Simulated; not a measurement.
# Lu2B2Al, a composed functional: a self-consistent calculation at fixed positions

Program: an electronic-structure code (development build), plane waves with its own PAW datasets. The cell is a known structure type with other elements put in, then strained and with its atoms displaced. It was generated, and needn't be a real material.

## Input

Lengths are in Å, energies in eV and positions fractional. Keys for the starting density, mixing and convergence are left out.

```yaml
crystal:
  lattice:
    - [0.009318, 0.015801, 3.791526]
    - [3.91042, -2.631834, 1.894383]
    - [3.901796, 2.632867, -1.874782]
  atoms:
    - { symbol: Lu, position: [0.542534, 0.693849, 0.736436] }
    - { symbol: Lu, position: [0.438599, 0.313238, 0.248461] }
    - { symbol: B, position: [0.758018, 0.70762, 0.351799] }
    - { symbol: B, position: [0.205139, 0.323258, 0.678197] }
    - { symbol: Al, position: [0.025875, 0.024631, 0.016343] }
kpoints:
  mp_grid: { grid: [4, 3, 3], shift: [0, 0, 0] }
magnetization:
  spin_polarized: false
scf:
  occupations: { method: fermi_dirac }
hamiltonian:
  pseudopotentials: { kind: paw }
  xc: { preset: r2scan0, exx: 0.389 }
basis:
  ecutwfc: 500
```

## Result

The hybrid ran on the mesh above. Its free energy and density were then corrected to a 6×4×4 mesh, by adding the change that an r2SCAN run showed between the two meshes.

- Free energy: -30326.4649 eV per cell, -6065.2930 eV per atom (its zero depends on the PAW datasets)
- Valence electrons: 59
- k-points at the start of the run: 19
- Spin: not polarised

Electrons near each atom are the smooth valence density's integral over a sphere (radii in Å: Lu 1.40, B 1.15, Al 1.40). The spheres may overlap, only waves up to 11 Å⁻¹ are summed, and the values aren't ionic charges.

| Atom | Electrons |
|---|---|
| Lu 1 | 23.03 |
| Lu 2 | 23.02 |
| B 3 | 2.72 |
| B 4 | 2.67 |
| Al 5 | 2.27 |

Long-wave Fourier components of the smooth valence density, as its integral over the cell times exp(-iG·r), in electrons:

| h k l | d, Å | Re | Im |
|---|---|---|---|
| 0 0 1 | 4.375 | -2.33 | -0.03 |
| 0 1 0 | 4.374 | -15.1 | 0.21 |
| 0 1 1 | 3.906 | -31.1 | -1.99 |
| 1 1 0 | 3.418 | -0.83 | -0.34 |
| 1 0 -1 | 3.404 | 10.9 | -0.57 |
| 1 0 0 | 3.092 | -32.0 | -1.99 |
| 1 1 -1 | 3.068 | -32.2 | 0.46 |
| 0 1 -1 | 2.640 | 28.6 | -2.13 |
| 1 1 1 | 2.429 | 30.3 | 2.38 |
| 1 -1 -1 | 2.420 | 21.9 | 0.77 |
| 1 2 0 | 2.417 | 28.0 | 0.28 |
| 1 0 -2 | 2.408 | 28.6 | -0.48 |
| 0 1 2 | 2.336 | 11.7 | 1.15 |
| 0 2 1 | 2.335 | 20.2 | 0.17 |

This state isn't known to be the ground state.
